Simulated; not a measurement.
# Zr4C2SeS, a composed functional: a self-consistent calculation at fixed positions

Program: an electronic-structure code (development build), plane waves with its own PAW datasets. The cell is a crystal's, with a point defect. It was generated, and needn't be a real material.

## Input

Lengths are in Å, energies in eV and positions fractional. Keys for the starting density, mixing and convergence are left out.

```yaml
crystal:
  lattice:
    - [1.839858, 2.946378, -0.017016]
    - [-1.778754, 2.9111, -0.014569]
    - [-0.008727, -0.065026, 11.979266]
  atoms:
    - { symbol: Zr, position: [0.324144, 0.350871, 0.096622] }
    - { symbol: Zr, position: [0.699199, 0.658666, 0.617566] }
    - { symbol: Zr, position: [0.267517, 0.379527, 0.392305] }
    - { symbol: Zr, position: [0.662891, 0.678442, 0.893237] }
    - { symbol: C, position: [0.004517, 0.010421, 0.006196] }
    - { symbol: C, position: [0.970363, 0.005133, 0.501677] }
    - { symbol: Se, position: [0.721875, 0.674991, 0.251887] }
    - { symbol: S, position: [0.273216, 0.343438, 0.750428] }
kpoints:
  mp_grid: { grid: [6, 6, 2], shift: [0.5, 0.5, 0.0] }
magnetization:
  spin_polarized: false
scf:
  occupations: { method: fermi_dirac }
  lower_state_search: "off"
hamiltonian:
  pseudopotentials: { kind: paw }
  xc: { exchange: rpw86, correlation: none }
total_charge: 2
basis:
  ecutwfc: 420
```

## Result

- Free energy: -23562.3351 eV per cell, -2945.2919 eV per atom (its zero depends on the PAW datasets)
- Energy extrapolated to zero smearing: -23562.2918 eV per cell
- Valence electrons: 76
- k-points at the start of the run: 36
- Spin: not polarised

Electrons near each atom are the smooth valence density's integral over a sphere (radii in Å: Zr 1.40, C 1.06, Se 1.40, S 1.32). The spheres may overlap, only waves up to 11 Å⁻¹ are summed, and the values aren't ionic charges.

| Atom | Electrons |
|---|---|
| Zr 1 | 10.06 |
| Zr 2 | 9.97 |
| Zr 3 | 10.02 |
| Zr 4 | 9.93 |
| C 5 | 3.84 |
| C 6 | 3.73 |
| Se 7 | 15.41 |
| S 8 | 5.65 |

Long-wave Fourier components of the smooth valence density, as its integral over the cell times exp(-iG·r), in electrons:

| h k l | d, Å | Re | Im |
|---|---|---|---|
| 0 0 1 | 11.979 | 0.80 | -8.85 |
| 0 0 2 | 5.989 | -3.37 | 0.18 |
| 0 0 3 | 3.993 | 3.29 | 7.36 |
| 1 0 0 | 3.106 | -5.70 | 8.09 |
| 0 1 0 | 3.051 | -15.3 | 8.80 |
| 1 0 -1 | 3.012 | -2.55 | -0.85 |
| 1 0 1 | 3.002 | -2.78 | -0.42 |
| 0 0 4 | 2.995 | -2.09 | -0.92 |
| 0 1 -1 | 2.959 | 0.73 | -4.77 |
| 0 1 1 | 2.953 | 1.07 | 3.86 |
| 1 1 0 | 2.928 | -18.5 | -4.23 |
| 1 1 -1 | 2.852 | -2.48 | -6.22 |
| 1 1 1 | 2.837 | 4.23 | 5.49 |
| 1 0 -2 | 2.765 | 3.81 | -9.23 |

This state isn't known to be the ground state.
